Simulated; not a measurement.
# Bi4Fe4O12, PBE +U: a self-consistent calculation at fixed positions

Program: an electronic-structure code (development build), plane waves with its own PAW datasets. The cell matches entry 2102910 of the Crystallography Open Database, at 0.976 times its volume per atom.

## Input

Lengths are in Å, energies in eV and positions fractional. Keys for the starting density, mixing and convergence are left out.

```yaml
crystal:
  lattice:
    - [0.0, 3.20017694, 9.19400203]
    - [5.5428604, 0.0, 0.0]
    - [0.0, -3.20017694, 4.59700101]
  atoms:
    - { symbol: Bi, position: [0.0, 0.0, 0.0] }
    - { symbol: Bi, position: [0.5, 0.5, 0.0] }
    - { symbol: Bi, position: [0.0, 0.5, 0.5] }
    - { symbol: Bi, position: [0.5, 0.0, 0.5] }
    - { symbol: Fe, position: [0.22067, 0.0, 0.22067], spin: 4.0 }
    - { symbol: Fe, position: [0.72067, 0.5, 0.22067], spin: 4.0 }
    - { symbol: Fe, position: [0.22067, 0.5, 0.72067], spin: -4.0 }
    - { symbol: Fe, position: [0.72067, 0.0, 0.72067], spin: -4.0 }
    - { symbol: O, position: [0.46136, 0.9389, 0.93496] }
    - { symbol: O, position: [0.96136, 0.4389, 0.93496] }
    - { symbol: O, position: [0.16761, 0.76735, 0.52246] }
    - { symbol: O, position: [0.66761, 0.26735, 0.52246] }
    - { symbol: O, position: [0.22871, 0.29375, 0.40026] }
    - { symbol: O, position: [0.72871, 0.79375, 0.40026] }
    - { symbol: O, position: [0.22871, 0.20625, 0.90026] }
    - { symbol: O, position: [0.72871, 0.70625, 0.90026] }
    - { symbol: O, position: [0.46136, 0.5611, 0.43496] }
    - { symbol: O, position: [0.96136, 0.0611, 0.43496] }
    - { symbol: O, position: [0.16761, 0.73265, 0.02246] }
    - { symbol: O, position: [0.66761, 0.23265, 0.02246] }
kpoints:
  mp_grid: { grid: [3, 3, 4], shift: [0.5, 0.0, 0.0] }
magnetization:
  spin_polarized: true
scf:
  occupations: { method: fermi_dirac, width: 0.0479 }
hamiltonian:
  pseudopotentials: { kind: paw }
  xc: pbe
  hubbard:
    projectors: all-electron-ortho-atomic
    sites: [{ species: Fe, l: d, u_eff: 2.02 }]
basis:
  ecutwfc: 420
```

## Result

- Free energy: -74308.0597 eV per cell, -3715.4030 eV per atom (its zero depends on the PAW datasets)
- Energy extrapolated to zero smearing: -74308.0597 eV per cell
- Valence electrons: 196
- k-points at the start of the run: 19
- Spin: collinear
- Total spin moment of the cell: about 0.0 μB

Electrons near each atom are the smooth valence density's integral over a sphere (radii in Å: Bi 1.40, Fe 1.40, O 0.95). The spheres may overlap, only waves up to 11 Å⁻¹ are summed, and the values aren't ionic charges. The spin moments are the program's own, from other spheres that don't overlap.

| Atom | Electrons | Spin moment, μB |
|---|---|---|
| Bi 1 | 12.68 | 0.00 |
| Bi 2 | 12.68 | 0.00 |
| Bi 3 | 12.68 | 0.00 |
| Bi 4 | 12.68 | 0.00 |
| Fe 5 | 15.99 | 3.65 |
| Fe 6 | 15.99 | 3.65 |
| Fe 7 | 15.99 | -3.65 |
| Fe 8 | 15.99 | -3.65 |
| O 9 | 5.70 | 0.06 |
| O 10 | 5.70 | 0.06 |
| O 11 | 5.70 | 0.06 |
| O 12 | 5.70 | 0.06 |
| O 13 | 5.70 | 0.06 |
| O 14 | 5.70 | 0.06 |
| O 15 | 5.70 | -0.06 |
| O 16 | 5.70 | -0.06 |
| O 17 | 5.70 | -0.06 |
| O 18 | 5.70 | -0.06 |
| O 19 | 5.70 | -0.06 |
| O 20 | 5.70 | -0.06 |

Long-wave Fourier components of the smooth valence density, as its integral over the cell times exp(-iG·r), in electrons:

| h k l | d, Å | Re | Im |
|---|---|---|---|
| 2 0 0 | 3.940 | -20.0 | -31.7 |
| 1 1 1 | 3.940 | -20.0 | -31.7 |
| 1 -1 1 | 3.940 | -20.0 | -31.7 |
| 2 0 2 | 2.800 | 52.1 | 16.9 |
| 3 1 1 | 2.800 | 52.1 | 16.9 |
| 3 -1 1 | 2.800 | 52.1 | 16.9 |
| 1 1 -1 | 2.771 | 52.6 | 0.00 |
| 1 -1 -1 | 2.771 | 52.6 | 0.00 |
| 0 2 0 | 2.771 | 52.6 | 0.00 |
| 3 1 0 | 2.373 | 16.7 | -13.3 |
| 3 -1 0 | 2.373 | -16.7 | 13.3 |
| 1 1 2 | 2.373 | 16.7 | -13.3 |
| 1 -1 2 | 2.373 | -16.7 | 13.3 |
| 2 2 1 | 2.373 | -16.7 | 13.3 |

This state isn't known to be the ground state.
